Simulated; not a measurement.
# Cd2Si2Eu2, r2SCAN: a self-consistent calculation at fixed positions

Program: an electronic-structure code (development build), plane waves with its own PAW datasets. The cell is a known structure type with other elements put in, at an estimated volume. It was generated, and needn't be a real material.

## Input

Lengths are in Å, energies in eV and positions fractional. Keys for the starting density, mixing and convergence are left out.

```yaml
crystal:
  lattice:
    - [2.26671, 3.926056, 0.0]
    - [-2.26671, 3.926056, 0.0]
    - [0.0, 0.0, 9.079486]
  atoms:
    - { symbol: Cd, position: [0.3333, 0.3334, 0.25] }
    - { symbol: Cd, position: [0.6666, 0.6667, 0.75] }
    - { symbol: Si, position: [0.3333, 0.3334, 0.75] }
    - { symbol: Si, position: [0.6666, 0.6667, 0.25] }
    - { symbol: Eu, position: [0.0, 0.0, 0.0] }
    - { symbol: Eu, position: [0.0, 0.0, 0.5] }
kpoints:
  mp_grid: { grid: [5, 5, 2], shift: [0.0, 0.0, 0.5] }
magnetization:
  spin_polarized: false
scf:
  occupations: { method: fermi_dirac, width: 0.0625 }
hamiltonian:
  pseudopotentials: { kind: paw }
  xc: r2scan
basis:
  ecutwfc: 500
```

## Result

- Free energy: -35362.2316 eV per cell, -5893.7053 eV per atom (its zero depends on the PAW datasets)
- Energy extrapolated to zero smearing: -35362.1377 eV per cell
- Valence electrons: 82
- k-points at the start of the run: 25 (the crystal's symmetry wasn't imposed)
- Spin: not polarised

Electrons near each atom are the smooth valence density's integral over a sphere (radii in Å: Cd 1.40, Si 1.40, Eu 1.40). The spheres may overlap, only waves up to 11 Å⁻¹ are summed, and the values aren't ionic charges.

| Atom | Electrons |
|---|---|
| Cd 1 | 18.90 |
| Cd 2 | 18.90 |
| Si 3 | 3.19 |
| Si 4 | 3.19 |
| Eu 5 | 14.60 |
| Eu 6 | 14.60 |

Long-wave Fourier components of the smooth valence density, as its integral over the cell times exp(-iG·r), in electrons:

| h k l | d, Å | Re | Im |
|---|---|---|---|
| 0 0 2 | 4.540 | -12.4 | 0.00 |
| 0 1 0 | 3.926 | 5.73 | 0.01 |
| 1 0 0 | 3.926 | 5.73 | -0.01 |
| 1 1 0 | 3.926 | 5.74 | 0.00 |
| 0 1 1 | 3.604 | -23.0 | 0.01 |
| 0 1 -1 | 3.604 | 23.0 | -0.01 |
| 1 0 1 | 3.604 | -23.0 | -0.01 |
| 1 0 -1 | 3.604 | 23.0 | 0.01 |
| 1 1 1 | 3.604 | 23.0 | 0.00 |
| 1 1 -1 | 3.604 | -23.0 | 0.00 |
| 0 1 2 | 2.970 | 33.4 | 0.00 |
| 0 1 -2 | 2.970 | 33.4 | 0.00 |
| 1 0 2 | 2.970 | 33.4 | 0.00 |
| 1 0 -2 | 2.970 | 33.4 | 0.00 |

This state isn't known to be the ground state.
